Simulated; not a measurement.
# Zn6Mn3Nb, r2SCAN: a self-consistent calculation at fixed positions

Program: an electronic-structure code (development build), plane waves with its own PAW datasets. The cell is a stack of two films. It was generated, and needn't be a real material.

## Input

Lengths are in Å, energies in eV and positions fractional. Keys for the starting density, mixing and convergence are left out.

```yaml
crystal:
  lattice:
    - [4.101615, 0.017183, 0.036627]
    - [-0.014543, -3.610055, -0.034049]
    - [0.095954, 0.105398, 10.835367]
  atoms:
    - { symbol: Zn, position: [0.685226, 0.017438, 0.095603] }
    - { symbol: Zn, position: [0.198704, 0.025525, 0.274782] }
    - { symbol: Zn, position: [0.690564, 0.008621, 0.453778] }
    - { symbol: Mn, position: [0.179309, 0.526219, 0.088081] }
    - { symbol: Mn, position: [0.695987, 0.51128, 0.276153] }
    - { symbol: Mn, position: [0.188683, 0.530375, 0.462774] }
    - { symbol: Zn, position: [0.399555, 0.612989, 0.695611] }
    - { symbol: Zn, position: [0.911092, 0.1544, 0.684779] }
    - { symbol: Zn, position: [0.400789, 0.112167, 0.891752] }
    - { symbol: Nb, position: [0.902, 0.63451, 0.882747] }
kpoints:
  mp_grid: { grid: [5, 5, 2], shift: [0.5, 0.0, 0.0] }
magnetization:
  spin_polarized: false
scf:
  occupations: { method: fermi_dirac }
  lower_state_search: "off"
hamiltonian:
  pseudopotentials: { kind: paw }
  xc: r2scan
basis:
  ecutwfc: 500
```

## Result

- Free energy: -36223.3066 eV per cell, -3622.3307 eV per atom (its zero depends on the PAW datasets)
- Energy extrapolated to zero smearing: -36223.0864 eV per cell
- Valence electrons: 130
- k-points at the start of the run: 26
- Spin: not polarised

Electrons near each atom are the smooth valence density's integral over a sphere (radii in Å: Zn 1.40, Mn 1.40, Nb 1.40). The spheres may overlap, only waves up to 11 Å⁻¹ are summed, and the values aren't ionic charges.

| Atom | Electrons |
|---|---|
| Zn 1 | 11.41 |
| Zn 2 | 11.37 |
| Zn 3 | 11.30 |
| Mn 4 | 14.33 |
| Mn 5 | 14.33 |
| Mn 6 | 14.15 |
| Zn 7 | 11.28 |
| Zn 8 | 11.28 |
| Zn 9 | 11.54 |
| Nb 10 | 11.22 |

Long-wave Fourier components of the smooth valence density, as its integral over the cell times exp(-iG·r), in electrons:

| h k l | d, Å | Re | Im |
|---|---|---|---|
| 0 0 1 | 10.833 | 2.12 | -9.57 |
| 0 0 2 | 5.416 | -4.36 | 3.93 |
| 1 0 0 | 4.101 | 1.23 | -3.13 |
| 1 0 1 | 3.858 | 1.24 | -0.62 |
| 1 0 -1 | 3.813 | -3.36 | -1.24 |
| 0 0 3 | 3.611 | -0.67 | -9.71 |
| 0 1 0 | 3.610 | -6.64 | 0.33 |
| 0 1 -1 | 3.444 | 1.11 | -2.05 |
| 0 1 1 | 3.405 | 3.56 | 1.98 |
| 1 0 2 | 3.298 | 1.08 | -8.46 |
| 1 0 -2 | 3.242 | 3.04 | -2.00 |
| 0 1 -2 | 3.030 | 2.00 | -0.74 |
| 0 1 2 | 2.978 | -0.11 | 5.24 |
| 1 0 3 | 2.734 | -2.62 | -0.54 |

This state isn't known to be the ground state.
